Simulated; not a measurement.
# Y4Mo2Si4B2, PBE: a self-consistent calculation at fixed positions

Program: an electronic-structure code (development build), plane waves with its own PAW datasets. The cell is a known structure type with other elements put in, then strained and with its atoms displaced. It was generated, and needn't be a real material.

## Input

Lengths are in Å, energies in eV and positions fractional. Keys for the starting density, mixing and convergence are left out.

```yaml
crystal:
  lattice:
    - [7.040622, -0.033742, -0.034621]
    - [-0.033742, 6.968156, 0.095382]
    - [-0.020896, 0.057568, 4.236597]
  atoms:
    - { symbol: "Y", position: [0.184555, 0.678591, 0.494756] }
    - { symbol: "Y", position: [0.320592, 0.177016, 0.511072] }
    - { symbol: "Y", position: [0.820097, 0.326, 0.492661] }
    - { symbol: "Y", position: [0.676106, 0.829063, 0.499307] }
    - { symbol: Mo, position: [0.00018, 0.995654, 0.011469] }
    - { symbol: Mo, position: [0.499171, 0.501202, 0.995921] }
    - { symbol: Si, position: [0.627228, 0.125936, 0.001958] }
    - { symbol: Si, position: [0.865383, 0.627234, 0.000709] }
    - { symbol: Si, position: [0.379792, 0.877071, 0.99191] }
    - { symbol: Si, position: [0.132198, 0.377567, 0.999638] }
    - { symbol: B, position: [0.995481, 0.997444, 0.494527] }
    - { symbol: B, position: [0.495663, 0.501658, 0.490214] }
kpoints:
  mp_grid: { grid: [3, 3, 4], shift: [0.0, 0.0, 0.5] }
magnetization:
  spin_polarized: false
scf:
  occupations: { method: fermi_dirac }
  lower_state_search: "off"
hamiltonian:
  pseudopotentials: { kind: paw }
  xc: pbe
basis:
  ecutwfc: 420
```

## Result

- Free energy: -28169.2322 eV per cell, -2347.4360 eV per atom (its zero depends on the PAW datasets)
- Energy extrapolated to zero smearing: -28169.1749 eV per cell
- Valence electrons: 94
- k-points at the start of the run: 18
- Spin: not polarised

Electrons near each atom are the smooth valence density's integral over a sphere (radii in Å: Y 1.40, Mo 1.40, Si 1.40, B 1.15). The spheres may overlap, only waves up to 11 Å⁻¹ are summed, and the values aren't ionic charges.

| Atom | Electrons |
|---|---|
| Y 1 | 9.04 |
| Y 2 | 9.05 |
| Y 3 | 9.03 |
| Y 4 | 9.07 |
| Mo 5 | 12.77 |
| Mo 6 | 12.79 |
| Si 7 | 3.46 |
| Si 8 | 3.41 |
| Si 9 | 3.47 |
| Si 10 | 3.40 |
| B 11 | 2.98 |
| B 12 | 2.97 |

Long-wave Fourier components of the smooth valence density, as its integral over the cell times exp(-iG·r), in electrons:

| h k l | d, Å | Re | Im |
|---|---|---|---|
| 1 0 0 | 7.040 | -0.76 | -0.14 |
| 0 1 0 | 6.966 | 0.26 | 0.49 |
| 1 -1 0 | 4.975 | 15.5 | 0.31 |
| 1 1 0 | 4.928 | 15.6 | 0.29 |
| 0 0 1 | 4.235 | -4.31 | -0.72 |
| 0 1 1 | 3.663 | 0.12 | -0.10 |
| 1 0 -1 | 3.645 | -0.45 | 1.46 |
| 1 0 1 | 3.614 | 0.74 | -1.18 |
| 0 1 -1 | 3.576 | -0.49 | 0.69 |
| 2 0 0 | 3.520 | 5.17 | 0.35 |
| 0 2 0 | 3.483 | 6.62 | 0.87 |
| 1 -1 -1 | 3.268 | 15.3 | -0.47 |
| 1 1 1 | 3.232 | 15.0 | -1.01 |
| 1 1 -1 | 3.192 | 14.8 | 1.44 |

This state isn't known to be the ground state.
